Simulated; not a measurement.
# F6SnFe, PBE: a self-consistent calculation at fixed positions

Program: an electronic-structure code (development build), plane waves with its own PAW datasets. The cell is a crystal's, with a point defect. It was generated, and needn't be a real material.

## Input

Lengths are in Å, energies in eV and positions fractional. Keys for the starting density, mixing and convergence are left out.

```yaml
crystal:
  lattice:
    - [5.205481, -0.041835, 0.05763]
    - [-2.638971, 4.571189, -0.078121]
    - [-2.563556, 1.487032, 4.398876]
  atoms:
    - { symbol: F, position: [0.399382, 0.97149, 0.233883] }
    - { symbol: F, position: [0.025566, 0.198715, 0.247701] }
    - { symbol: F, position: [0.83093, 0.583893, 0.250514] }
    - { symbol: Sn, position: [0.598985, 0.008098, 0.783588] }
    - { symbol: F, position: [0.996494, 0.7972, 0.758718] }
    - { symbol: F, position: [0.167749, 0.422676, 0.736577] }
    - { symbol: Fe, position: [0.503099, 0.510945, 0.495986] }
    - { symbol: F, position: [0.001098, 0.009141, 0.001087] }
kpoints:
  mp_grid: { grid: [4, 4, 4], shift: [0.5, 0.0, 0.0] }
magnetization:
  spin_polarized: false
scf:
  occupations: { method: fermi_dirac }
  lower_state_search: "off"
hamiltonian:
  pseudopotentials: { kind: paw }
  xc: pbe
total_charge: -1
basis:
  ecutwfc: 420
```

## Result

- Free energy: -15337.2350 eV per cell, -1917.1544 eV per atom (its zero depends on the PAW datasets)
- Energy extrapolated to zero smearing: -15337.0872 eV per cell
- Valence electrons: 73
- k-points at the start of the run: 32
- Spin: not polarised

Electrons near each atom are the smooth valence density's integral over a sphere (radii in Å: F 0.96, Sn 1.40, Fe 1.40). The spheres may overlap, only waves up to 11 Å⁻¹ are summed, and the values aren't ionic charges.

| Atom | Electrons |
|---|---|
| F 1 | 6.62 |
| F 2 | 6.61 |
| F 3 | 6.58 |
| Sn 4 | 12.31 |
| F 5 | 6.61 |
| F 6 | 6.60 |
| Fe 7 | 14.99 |
| F 8 | 6.77 |

Long-wave Fourier components of the smooth valence density, as its integral over the cell times exp(-iG·r), in electrons:

| h k l | d, Å | Re | Im |
|---|---|---|---|
| 0 0 1 | 4.442 | -4.48 | 3.41 |
| 0 1 0 | 4.334 | 2.16 | 1.26 |
| 1 -1 -1 | 4.265 | -0.18 | 4.16 |
| 1 0 0 | 4.263 | -1.64 | 1.58 |
| 1 -1 0 | 3.811 | 9.68 | 2.76 |
| 0 1 1 | 3.719 | 17.4 | 2.58 |
| 1 0 -1 | 3.708 | 15.9 | 3.21 |
| 0 1 -1 | 2.717 | 21.6 | -2.78 |
| 1 0 1 | 2.686 | 15.1 | -0.71 |
| 1 -1 -2 | 2.650 | 22.4 | 0.72 |
| 1 -2 -1 | 2.638 | 2.89 | 3.80 |
| 1 1 0 | 2.603 | 0.02 | -0.21 |
| 2 -1 -1 | 2.602 | 1.34 | 0.15 |
| 1 -1 1 | 2.331 | -12.4 | -2.44 |

This state isn't known to be the ground state.
